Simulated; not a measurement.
# S4Mn2, r2SCAN: a self-consistent calculation at fixed positions

Program: an electronic-structure code (development build), plane waves with its own PAW datasets. The cell is a known structure type with other elements put in, at an estimated volume. It was generated, and needn't be a real material. It carries a charge of +2 e.

## Input

Lengths are in Å, energies in eV and positions fractional. Keys for the starting density, mixing and convergence are left out.

```yaml
crystal:
  lattice:
    - [4.882795, -2.854025, 0.0]
    - [1.627599, 2.854025, 0.0]
    - [0.0, 0.0, -14.561132]
  atoms:
    - { symbol: S, position: [0.3665, 0.9005, 0.3952] }
    - { symbol: S, position: [0.8665, 0.4005, 0.3952] }
    - { symbol: S, position: [0.3665, 0.9005, 0.6048] }
    - { symbol: S, position: [0.8665, 0.4005, 0.6048] }
    - { symbol: Mn, position: [0.034, 0.898, 0.5], spin: 4.5 }
    - { symbol: Mn, position: [0.534, 0.398, 0.5], spin: 4.5 }
kpoints:
  mp_grid: { grid: [3, 6, 2], shift: [0.5, 0.0, 0.5] }
magnetization:
  spin_polarized: true
scf:
  occupations: { method: fermi_dirac, width: 0.01 }
hamiltonian:
  pseudopotentials: { kind: paw }
  xc: r2scan
total_charge: 2
basis:
  ecutwfc: 500
```

## Result

- Free energy: -11425.7875 eV per cell, -1904.2979 eV per atom (its zero depends on the PAW datasets)
- Energy extrapolated to zero smearing: -11425.7869 eV per cell
- Valence electrons: 52
- k-points at the start of the run: 10
- Spin: collinear
- Total spin moment of the cell: about 4.0 μB

Electrons near each atom are the smooth valence density's integral over a sphere (radii in Å: S 1.32, Mn 1.40). The spheres may overlap, only waves up to 11 Å⁻¹ are summed, and the values aren't ionic charges. The spin moments are the program's own, from other spheres that don't overlap.

| Atom | Electrons | Spin moment, μB |
|---|---|---|
| S 1 | 4.96 | -0.56 |
| S 2 | 4.96 | -0.56 |
| S 3 | 4.96 | -0.56 |
| S 4 | 4.96 | -0.56 |
| Mn 5 | 14.36 | 3.27 |
| Mn 6 | 14.36 | 3.27 |

Long-wave Fourier components of the smooth valence density, as the integral over the cell of the density times exp(-iG·r), in electrons:

| h k l | d, Å | Re | Im |
|---|---|---|---|
| 0 0 1 | 14.561 | -46.4 | 0.00 |
| 0 0 2 | 7.281 | 33.1 | 0.00 |
| 0 0 3 | 4.854 | -19.6 | 0.00 |
| 0 0 4 | 3.640 | 11.7 | 0.00 |
| 0 0 5 | 2.912 | -10.5 | 0.00 |
| 1 -1 0 | 2.854 | 4.24 | -17.1 |
| 1 1 0 | 2.828 | 17.2 | -0.66 |
| 2 0 0 | 2.828 | 17.2 | 0.63 |
| 1 -1 1 | 2.801 | -6.08 | 16.4 |
| 1 -1 -1 | 2.801 | -6.08 | 16.4 |
| 1 1 1 | 2.776 | -17.2 | -1.24 |
| 1 1 -1 | 2.776 | -17.2 | -1.24 |
| 2 0 1 | 2.776 | -17.2 | 1.26 |
| 2 0 -1 | 2.776 | -17.2 | 1.26 |

This state isn't known to be the ground state.
